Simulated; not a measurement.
# H4Ti2Fe2, a composed functional: a self-consistent calculation at fixed positions

Program: an electronic-structure code (development build), plane waves with its own PAW datasets. The cell matches entry 1525207 of the Crystallography Open Database, at 0.996 times its volume per atom.

## Input

Lengths are in Å, energies in eV and positions fractional. Keys for the starting density, mixing and convergence are left out.

```yaml
crystal:
  lattice:
    - [4.70108814, 0.0, 0.0]
    - [-0.57564365, 4.65464643, 0.0]
    - [0.0, 0.0, 2.83083791]
  atoms:
    - { symbol: H, position: [0.0, 0.0, 0.0] }
    - { symbol: Ti, position: [0.274, 0.231, 0.5] }
    - { symbol: Ti, position: [0.726, 0.769, 0.5] }
    - { symbol: H, position: [0.5, 0.0, 0.0] }
    - { symbol: H, position: [0.0, 0.5, 0.5] }
    - { symbol: H, position: [0.5, 0.5, 0.0] }
    - { symbol: Fe, position: [0.2, 0.736, 0.0] }
    - { symbol: Fe, position: [0.8, 0.264, 0.0] }
kpoints:
  mp_grid: { grid: [4, 4, 6], shift: [0.5, 0.5, 0.0] }
magnetization:
  spin_polarized: false
scf:
  occupations: { method: fermi_dirac }
  lower_state_search: "off"
hamiltonian:
  pseudopotentials: { kind: paw }
  xc: { exchange: { rpw86: 0.49, b88: 0.51 }, correlation: lyp }
basis:
  ecutwfc: 420
```

## Result

- Free energy: -14085.9952 eV per cell, -1760.7494 eV per atom (its zero depends on the PAW datasets)
- Energy extrapolated to zero smearing: -14085.8920 eV per cell
- Valence electrons: 60
- k-points at the start of the run: 32
- Spin: not polarised

Electrons near each atom are the smooth valence density's integral over a sphere (radii in Å: H 0.66, Ti 1.40, Fe 1.40). The spheres may overlap, only waves up to 11 Å⁻¹ are summed, and the values aren't ionic charges.

| Atom | Electrons |
|---|---|
| H 1 | 0.80 |
| Ti 2 | 11.15 |
| Ti 3 | 11.15 |
| H 4 | 0.75 |
| H 5 | 0.73 |
| H 6 | 0.72 |
| Fe 7 | 16.15 |
| Fe 8 | 16.15 |

Long-wave Fourier components of the smooth valence density, as its integral over the cell times exp(-iG·r), in electrons:

| h k l | d, Å | Re | Im |
|---|---|---|---|
| 1 0 0 | 4.665 | 5.69 | 0.00 |
| 0 1 0 | 4.655 | -0.14 | 0.00 |
| 1 -1 0 | 3.518 | -8.52 | 0.00 |
| 1 1 0 | 3.110 | 6.57 | 0.00 |
| 0 0 1 | 2.831 | 9.56 | 0.00 |
| 1 0 1 | 2.420 | 6.85 | 0.00 |
| 1 0 -1 | 2.420 | 6.85 | 0.00 |
| 0 1 1 | 2.419 | -2.08 | 0.00 |
| 0 1 -1 | 2.419 | -2.08 | 0.00 |
| 2 0 0 | 2.333 | -24.6 | 0.00 |
| 0 2 0 | 2.327 | -28.1 | 0.00 |
| 1 -1 1 | 2.205 | -27.4 | 0.00 |
| 1 -1 -1 | 2.205 | -27.4 | 0.00 |
| 2 -1 0 | 2.196 | -13.8 | 0.00 |

This state isn't known to be the ground state.
